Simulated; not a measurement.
# CsO10Ba2Nb3, PBE: a self-consistent calculation at fixed positions

Program: an electronic-structure code (development build), plane waves with its own PAW datasets. The cell is disordered. It was generated, and needn't be a real material.

## Input

Lengths are in Å, energies in eV and positions fractional. Keys for the starting density, mixing and convergence are left out.

```yaml
crystal:
  lattice:
    - [6.86192, -0.545592, -0.202075]
    - [1.573052, 5.413369, -0.07804]
    - [-0.067326, -0.464319, 7.067719]
  atoms:
    - { symbol: Cs, position: [0.530647, 0.197896, 0.762006] }
    - { symbol: O, position: [0.932207, 0.380316, 0.722202] }
    - { symbol: O, position: [0.07768, 0.420013, 0.977291] }
    - { symbol: O, position: [0.086633, 0.965969, 0.363664] }
    - { symbol: O, position: [0.829214, 0.676608, 0.672967] }
    - { symbol: O, position: [0.16048, 0.542091, 0.189712] }
    - { symbol: O, position: [0.923871, 0.009276, 0.119753] }
    - { symbol: Ba, position: [0.455111, 0.743698, 0.095232] }
    - { symbol: Ba, position: [0.864901, 0.40671, 0.352883] }
    - { symbol: Nb, position: [0.43067, 0.266464, 0.298451] }
    - { symbol: Nb, position: [0.090223, 0.014689, 0.83913] }
    - { symbol: O, position: [0.822867, 0.509627, 0.996403] }
    - { symbol: O, position: [0.160118, 0.204465, 0.574661] }
    - { symbol: O, position: [0.763573, 0.781488, 0.898572] }
    - { symbol: O, position: [0.640364, 0.836141, 0.46194] }
    - { symbol: Nb, position: [0.329532, 0.718885, 0.537876] }
kpoints:
  mp_grid: { grid: [3, 3, 3], shift: [0.0, 0.0, 0.0] }
magnetization:
  spin_polarized: false
scf:
  occupations: { method: fermi_dirac, width: 0.085 }
  lower_state_search: "off"
hamiltonian:
  pseudopotentials: { kind: paw }
  xc: pbe
basis:
  ecutwfc: 420
```

## Result

- Free energy: -36873.4683 eV per cell, -2304.5918 eV per atom (its zero depends on the PAW datasets)
- Energy extrapolated to zero smearing: -36873.3056 eV per cell
- Valence electrons: 128
- k-points at the start of the run: 14
- Spin: not polarised

Electrons near each atom are the smooth valence density's integral over a sphere (radii in Å: Cs 1.40, O 0.95, Ba 1.40, Nb 1.40). The spheres may overlap, only waves up to 11 Å⁻¹ are summed, and the values aren't ionic charges.

| Atom | Electrons |
|---|---|
| Cs 1 | 6.76 |
| O 2 | 5.43 |
| O 3 | 5.36 |
| O 4 | 5.36 |
| O 5 | 5.37 |
| O 6 | 5.46 |
| O 7 | 5.39 |
| Ba 8 | 7.50 |
| Ba 9 | 7.47 |
| Nb 10 | 11.10 |
| Nb 11 | 10.95 |
| O 12 | 5.42 |
| O 13 | 5.43 |
| O 14 | 5.40 |
| O 15 | 5.44 |
| Nb 16 | 11.00 |

Long-wave Fourier components of the smooth valence density, as its integral over the cell times exp(-iG·r), in electrons:

| h k l | d, Å | Re | Im |
|---|---|---|---|
| 0 0 1 | 7.060 | -2.01 | 0.24 |
| 1 0 0 | 6.743 | 12.9 | -5.57 |
| 0 1 0 | 5.506 | -2.41 | 2.05 |
| 1 0 -1 | 4.920 | 17.7 | -1.01 |
| 1 0 1 | 4.833 | 4.85 | 17.9 |
| 1 1 0 | 4.758 | -6.59 | -13.4 |
| 0 1 -1 | 4.507 | -0.01 | -5.66 |
| 0 1 1 | 4.193 | -5.15 | 4.75 |
| 1 1 -1 | 4.093 | -14.1 | 8.87 |
| 1 -1 0 | 3.899 | 6.30 | 0.37 |
| 1 1 1 | 3.812 | 8.65 | -3.72 |
| 0 0 2 | 3.530 | 0.38 | 4.33 |
| 1 -1 1 | 3.476 | 6.38 | 2.29 |
| 2 0 0 | 3.372 | 5.94 | 5.20 |

This state isn't known to be the ground state.
